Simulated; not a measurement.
# ZnBi, a composed functional: a self-consistent calculation at fixed positions

Program: an electronic-structure code (development build), plane waves with its own PAW datasets. The system is an isolated atom, molecule or cluster in a periodic box.

## Input

Lengths are in Å, energies in eV and positions fractional. Keys for the starting density, mixing and convergence are left out.

```yaml
crystal:
  lattice:
    - [12.860677, 0.0, 0.0]
    - [0.0, 11.943081, 0.0]
    - [0.0, 0.0, 12.97311]
  atoms:
    - { symbol: Zn, position: [0.924637, 0.019472, 0.899148] }
    - { symbol: Bi, position: [0.145539, 0.073321, 0.061749] }
kpoints:
  mp_grid: { grid: [1, 1, 1], shift: [0.0, 0.0, 0.0] }
magnetization:
  spin_polarized: false
scf:
  occupations: { method: fermi_dirac }
  lower_state_search: "off"
hamiltonian:
  pseudopotentials: { kind: paw }
  xc:
    exchange: { pbe: { weight: 1.0, kappa: 1.154, mu: 0.1642 } }
    correlation: pbesol
basis:
  ecutwfc: 420
```

## Result

- Free energy: -15619.0293 eV per cell, -7809.5147 eV per atom (its zero depends on the PAW datasets)
- Energy extrapolated to zero smearing: -15618.8250 eV per cell
- Valence electrons: 27
- k-points at the start of the run: 1
- Spin: not polarised

Electrons near each atom are the smooth valence density's integral over a sphere (radii in Å: Zn 1.40, Bi 1.40). The spheres may overlap, only waves up to 11 Å⁻¹ are summed, and the values aren't ionic charges.

| Atom | Electrons |
|---|---|
| Zn 1 | 10.79 |
| Bi 2 | 12.65 |

Long-wave Fourier components of the smooth valence density, as its integral over the cell times exp(-iG·r), in electrons:

| h k l | d, Å | Re | Im |
|---|---|---|---|
| 0 0 1 | 12.973 | 22.7 | 1.45 |
| 1 0 0 | 12.861 | 19.2 | -6.11 |
| 0 1 0 | 11.943 | 24.3 | -7.77 |
| 1 0 1 | 9.133 | 8.81 | -3.18 |
| 1 0 -1 | 9.133 | 23.2 | -8.74 |
| 0 1 1 | 8.787 | 19.0 | -4.74 |
| 0 1 -1 | 8.787 | 21.9 | -8.78 |
| 1 1 0 | 8.752 | 13.3 | -9.56 |
| 1 -1 0 | 8.752 | 21.7 | 0.36 |
| 1 1 1 | 7.255 | 3.65 | -3.75 |
| 1 1 -1 | 7.255 | 17.9 | -14.0 |
| 1 -1 1 | 7.255 | 12.5 | 0.63 |
| 1 -1 -1 | 7.255 | 24.2 | -1.28 |
| 0 0 2 | 6.487 | 12.4 | 1.47 |

This state isn't known to be the ground state.
